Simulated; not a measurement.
# CrF6MgP, a composed functional: a self-consistent calculation at fixed positions

Program: an electronic-structure code (development build), plane waves with its own PAW datasets. The cell is a crystal's, with a point defect. It was generated, and needn't be a real material.

## Input

Lengths are in Å, energies in eV and positions fractional. Keys for the starting density, mixing and convergence are left out.

```yaml
crystal:
  lattice:
    - [5.414015, -0.001491, 6.5e-05]
    - [-2.708299, 4.690339, -0.000177]
    - [0.000917, -3.126536, 4.663062]
  atoms:
    - { symbol: Cr, position: [0.015703, 0.98676, 0.008364] }
    - { symbol: F, position: [0.228804, 0.870926, 0.75285] }
    - { symbol: F, position: [0.83384, 0.106394, 0.789825] }
    - { symbol: F, position: [0.690254, 0.526146, 0.757437] }
    - { symbol: F, position: [0.720353, 0.071329, 0.242074] }
    - { symbol: F, position: [0.154023, 0.909165, 0.24174] }
    - { symbol: F, position: [0.349407, 0.480415, 0.212884] }
    - { symbol: Mg, position: [0.46285, 0.963696, 0.461457] }
    - { symbol: P, position: [0.778447, 0.613305, 0.315395] }
kpoints:
  mp_grid: { grid: [4, 5, 4], shift: [0.5, 0.0, 0.5] }
magnetization:
  spin_polarized: false
scf:
  occupations: { method: gaussian, width: 0.056 }
  lower_state_search: "off"
hamiltonian:
  pseudopotentials: { kind: paw }
  xc: { exchange: { pbe: 0.31, b88: 0.69 }, correlation: pbe }
total_charge: -2
basis:
  ecutwfc: 420
```

## Result

- Free energy: -10907.7216 eV per cell, -1211.9691 eV per atom (its zero depends on the PAW datasets)
- Energy extrapolated to zero smearing: -10907.7086 eV per cell
- Valence electrons: 73
- k-points at the start of the run: 40
- Spin: not polarised

Electrons near each atom are the smooth valence density's integral over a sphere (radii in Å: Cr 1.40, F 0.96, Mg 1.40, P 1.39). The spheres may overlap, only waves up to 11 Å⁻¹ are summed, and the values aren't ionic charges.

| Atom | Electrons |
|---|---|
| Cr 1 | 14.42 |
| F 2 | 6.77 |
| F 3 | 6.73 |
| F 4 | 6.78 |
| F 5 | 6.77 |
| F 6 | 6.86 |
| F 7 | 6.79 |
| Mg 8 | 9.72 |
| P 9 | 4.49 |

Long-wave Fourier components of the smooth valence density, as its integral over the cell times exp(-iG·r), in electrons:

| h k l | d, Å | Re | Im |
|---|---|---|---|
| 0 0 1 | 4.663 | 6.41 | -5.50 |
| 1 -1 0 | 4.447 | 3.71 | -5.47 |
| 0 1 -1 | 4.447 | 4.24 | -0.47 |
| 1 0 0 | 4.445 | 4.42 | 1.48 |
| 1 -1 1 | 3.896 | 23.2 | -0.94 |
| 0 1 0 | 3.895 | 23.8 | 5.92 |
| 1 0 -1 | 3.894 | 24.2 | -3.56 |
| 0 1 -2 | 2.804 | 9.17 | -4.77 |
| 1 -1 -1 | 2.804 | 10.6 | 1.96 |
| 1 0 1 | 2.803 | 8.72 | 3.61 |
| 1 -2 1 | 2.708 | 1.30 | -2.67 |
| 2 -1 0 | 2.707 | 3.67 | -3.44 |
| 1 1 -1 | 2.707 | 5.24 | 0.81 |
| 1 -1 2 | 2.403 | 2.92 | -4.53 |

This state isn't known to be the ground state.
